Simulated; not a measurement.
# Bi2O4Br2Tb2, PBE +U: a self-consistent calculation at fixed positions

Program: an electronic-structure code (development build), plane waves with its own PAW datasets. The cell is a known structure type with other elements put in, at an estimated volume. It was generated, and needn't be a real material.

## Input

Lengths are in Å, energies in eV and positions fractional. Keys for the starting density, mixing and convergence are left out.

```yaml
crystal:
  lattice:
    - [5.663648, 0.0, 0.0]
    - [2.831824, -6.296728, 0.0]
    - [0.0, 0.0, -5.54424]
  atoms:
    - { symbol: Bi, position: [0.0796, 0.8408, 0.75] }
    - { symbol: Bi, position: [0.9204, 0.1592, 0.25] }
    - { symbol: O, position: [0.247, 0.0, 0.0] }
    - { symbol: O, position: [0.753, 0.0, 0.5] }
    - { symbol: O, position: [0.753, 0.0, 0.0] }
    - { symbol: O, position: [0.247, 0.0, 0.5] }
    - { symbol: Br, position: [0.7456, 0.5088, 0.75] }
    - { symbol: Br, position: [0.2544, 0.4912, 0.25] }
    - { symbol: Tb, position: [0.3943, 0.2114, 0.75], spin: 6.0 }
    - { symbol: Tb, position: [0.6057, 0.7886, 0.25], spin: 6.0 }
kpoints:
  mp_grid: { grid: [4, 3, 3], shift: [0.5, 0.5, 0.5] }
magnetization:
  spin_polarized: true
scf:
  occupations: { method: fermi_dirac, width: 0.0363 }
hamiltonian:
  pseudopotentials: { kind: paw }
  xc: pbe
  hubbard:
    sites: [{ species: Tb, l: f, u_eff: 5.11 }]
    projectors: all-electron-ortho-atomic
basis:
  ecutwfc: 420
```

## Result

- Free energy: -52523.2819 eV per cell, -5252.3282 eV per atom (its zero depends on the PAW datasets)
- Energy extrapolated to zero smearing: -52523.2538 eV per cell
- Valence electrons: 106
- k-points at the start of the run: 18 (the crystal's symmetry wasn't imposed)
- Spin: collinear
- Total spin moment of the cell: about 11.4 μB

Electrons near each atom are the smooth valence density's integral over a sphere (radii in Å: Bi 1.40, O 0.95, Br 1.40, Tb 1.40). The spheres may overlap, only waves up to 11 Å⁻¹ are summed, and the values aren't ionic charges. The spin moments are the program's own, from other spheres that don't overlap.

| Atom | Electrons | Spin moment, μB |
|---|---|---|
| Bi 1 | 12.86 | 0.01 |
| Bi 2 | 12.86 | 0.01 |
| O 3 | 5.70 | -0.01 |
| O 4 | 5.70 | 0.00 |
| O 5 | 5.70 | -0.01 |
| O 6 | 5.70 | 0.00 |
| Br 7 | 6.09 | 0.00 |
| Br 8 | 6.09 | 0.00 |
| Tb 9 | 16.76 | 5.49 |
| Tb 10 | 16.76 | 5.49 |

Long-wave Fourier components of the smooth valence density, as its integral over the cell times exp(-iG·r), in electrons:

| h k l | d, Å | Re | Im |
|---|---|---|---|
| 0 1 0 | 6.297 | 32.7 | 0.00 |
| 1 0 0 | 5.165 | -3.96 | 0.00 |
| 1 1 0 | 5.165 | -3.97 | 0.00 |
| 0 1 1 | 4.161 | 9.57 | 0.00 |
| 0 1 -1 | 4.161 | -9.57 | 0.00 |
| 1 0 1 | 3.779 | 17.9 | 0.00 |
| 1 0 -1 | 3.779 | -17.9 | 0.00 |
| 1 1 1 | 3.779 | -17.9 | 0.00 |
| 1 1 -1 | 3.779 | 17.9 | 0.00 |
| 1 2 0 | 3.373 | 12.2 | 0.00 |
| 1 -1 0 | 3.373 | 12.2 | 0.00 |
| 0 2 0 | 3.148 | -3.24 | 0.00 |
| 1 2 1 | 2.881 | -40.9 | 0.00 |
| 1 2 -1 | 2.881 | 40.9 | 0.00 |

This state isn't known to be the ground state. An open f shell has many self-consistent states, and a run often ends in a higher one.
